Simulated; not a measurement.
# Sc2P2O8, PBE: a self-consistent calculation at fixed positions

Program: an electronic-structure code (development build), plane waves with its own PAW datasets. The cell is strained, with displaced atoms. It was generated, and needn't be a real material.

## Input

Lengths are in Å, energies in eV and positions fractional. Keys for the starting density, mixing and convergence are left out.

```yaml
crystal:
  lattice:
    - [-3.308461, 3.290864, 3.157415]
    - [3.236231, -3.15368, 2.91976]
    - [3.277049, 3.122268, -3.001731]
  atoms:
    - { symbol: Sc, position: [0.867779, 0.114769, 0.741348] }
    - { symbol: Sc, position: [0.127594, 0.883709, 0.252185] }
    - { symbol: P, position: [0.64133, 0.373923, 0.22703] }
    - { symbol: P, position: [0.402966, 0.619763, 0.741775] }
    - { symbol: O, position: [0.281075, 0.156647, 0.05574] }
    - { symbol: O, position: [0.177867, 0.628402, 0.926985] }
    - { symbol: O, position: [0.645919, 0.240616, 0.437725] }
    - { symbol: O, position: [0.238711, 0.284726, 0.558835] }
    - { symbol: O, position: [0.711658, 0.790691, 0.933444] }
    - { symbol: O, position: [0.822952, 0.759551, 0.432501] }
    - { symbol: O, position: [0.363865, 0.795835, 0.563886] }
    - { symbol: O, position: [0.792582, 0.347349, 0.047479] }
kpoints:
  mp_grid: { grid: [4, 4, 4], shift: [0.5, 0.5, 0.5] }
magnetization:
  spin_polarized: false
scf:
  occupations: { method: fermi_dirac }
  lower_state_search: "off"
hamiltonian:
  pseudopotentials: { kind: paw }
  xc: pbe
basis:
  ecutwfc: 420
```

## Result

- Free energy: -10333.9626 eV per cell, -861.1636 eV per atom (its zero depends on the PAW datasets)
- Energy extrapolated to zero smearing: -10333.9626 eV per cell
- Valence electrons: 80
- k-points at the start of the run: 32
- Spin: not polarised

Electrons near each atom are the smooth valence density's integral over a sphere (radii in Å: Sc 1.40, P 1.39, O 0.95). The spheres may overlap, only waves up to 11 Å⁻¹ are summed, and the values aren't ionic charges.

| Atom | Electrons |
|---|---|
| Sc 1 | 9.78 |
| Sc 2 | 9.98 |
| P 3 | 8.96 |
| P 4 | 9.64 |
| O 5 | 5.84 |
| O 6 | 5.68 |
| O 7 | 5.96 |
| O 8 | 5.99 |
| O 9 | 6.08 |
| O 10 | 5.80 |
| O 11 | 5.93 |
| O 12 | 5.96 |

Long-wave Fourier components of the smooth valence density, as the integral over the cell of the density times exp(-iG·r), in electrons:

| h k l | d, Å | Re | Im |
|---|---|---|---|
| 1 -1 0 | 4.588 | -0.22 | -2.79 |
| 0 0 1 | 4.547 | -0.23 | 0.95 |
| 1 0 0 | 4.513 | 4.43 | 0.58 |
| 1 0 -1 | 4.495 | 5.73 | 2.08 |
| 0 1 0 | 4.388 | 6.56 | 0.14 |
| 0 1 -1 | 4.308 | -3.94 | 1.25 |
| 1 -1 -1 | 3.256 | 20.8 | -0.76 |
| 1 -1 1 | 3.204 | -24.6 | -0.88 |
| 1 1 -1 | 3.035 | -0.68 | -2.07 |
| 2 -1 -1 | 2.671 | -6.93 | 3.01 |
| 2 -1 0 | 2.661 | -0.83 | -0.79 |
| 1 0 1 | 2.622 | 2.07 | -0.09 |
| 1 0 -2 | 2.611 | 2.18 | -1.98 |
| 0 1 1 | 2.611 | -1.89 | -0.95 |

This state isn't known to be the ground state.
